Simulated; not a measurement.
# Al3La3Rh3, PBE: a self-consistent calculation at fixed positions

Program: an electronic-structure code (development build), plane waves with its own PAW datasets. The cell is a known structure type with other elements put in, at an estimated volume. It was generated, and needn't be a real material.

## Input

Lengths are in Å, energies in eV and positions fractional. Keys for the starting density, mixing and convergence are left out.

```yaml
crystal:
  lattice:
    - [3.645203, 6.313677, 0.0]
    - [-3.645203, 6.313677, 0.0]
    - [0.0, 0.0, 4.183984]
  atoms:
    - { symbol: Al, position: [0.2374, 0.7626, 0.0] }
    - { symbol: Al, position: [0.7626, 0.0, 0.0] }
    - { symbol: Al, position: [0.0, 0.2374, 0.0] }
    - { symbol: La, position: [0.5806, 0.4194, 0.5] }
    - { symbol: La, position: [0.4194, 0.0, 0.5] }
    - { symbol: La, position: [0.0, 0.5806, 0.5] }
    - { symbol: Rh, position: [0.0, 0.0, 0.5] }
    - { symbol: Rh, position: [0.3333, 0.3334, 0.0] }
    - { symbol: Rh, position: [0.6667, 0.6666, 0.0] }
kpoints:
  mp_grid: { grid: [3, 3, 4], shift: [0.0, 0.0, 0.5] }
magnetization:
  spin_polarized: false
scf:
  occupations: { method: fermi_dirac }
  lower_state_search: "off"
hamiltonian:
  pseudopotentials: { kind: paw }
  xc: pbe
basis:
  ecutwfc: 420
```

## Result

- Free energy: -39578.4999 eV per cell, -4397.6111 eV per atom (its zero depends on the PAW datasets)
- Energy extrapolated to zero smearing: -39578.3527 eV per cell
- Valence electrons: 93
- k-points at the start of the run: 8
- Spin: not polarised

Electrons near each atom are the smooth valence density's integral over a sphere (radii in Å: Al 1.40, La 1.40, Rh 1.40). The spheres may overlap, only waves up to 11 Å⁻¹ are summed, and the values aren't ionic charges.

| Atom | Electrons |
|---|---|
| Al 1 | 2.06 |
| Al 2 | 2.06 |
| Al 3 | 2.06 |
| La 4 | 8.32 |
| La 5 | 8.32 |
| La 6 | 8.32 |
| Rh 7 | 16.30 |
| Rh 8 | 16.29 |
| Rh 9 | 16.29 |

Long-wave Fourier components of the smooth valence density, as the integral over the cell of the density times exp(-iG·r), in electrons:

| h k l | d, Å | Re | Im |
|---|---|---|---|
| 1 0 0 | 6.314 | -3.89 | 0.00 |
| 1 1 0 | 6.314 | -3.89 | 0.00 |
| 0 1 0 | 6.314 | -3.91 | 0.00 |
| 0 0 1 | 4.184 | -1.53 | 0.00 |
| 2 1 0 | 3.645 | 29.7 | 7.97 |
| 1 -1 0 | 3.645 | 29.7 | -7.97 |
| 1 2 0 | 3.645 | 29.7 | -7.97 |
| 1 0 1 | 3.488 | -19.4 | 0.00 |
| 1 0 -1 | 3.488 | -19.4 | 0.00 |
| 1 1 1 | 3.488 | -19.4 | 0.00 |
| 1 1 -1 | 3.488 | -19.4 | 0.00 |
| 0 1 1 | 3.488 | -19.4 | 0.00 |
| 0 1 -1 | 3.488 | -19.4 | 0.00 |
| 2 0 0 | 3.157 | 8.38 | 0.00 |

This state isn't known to be the ground state.
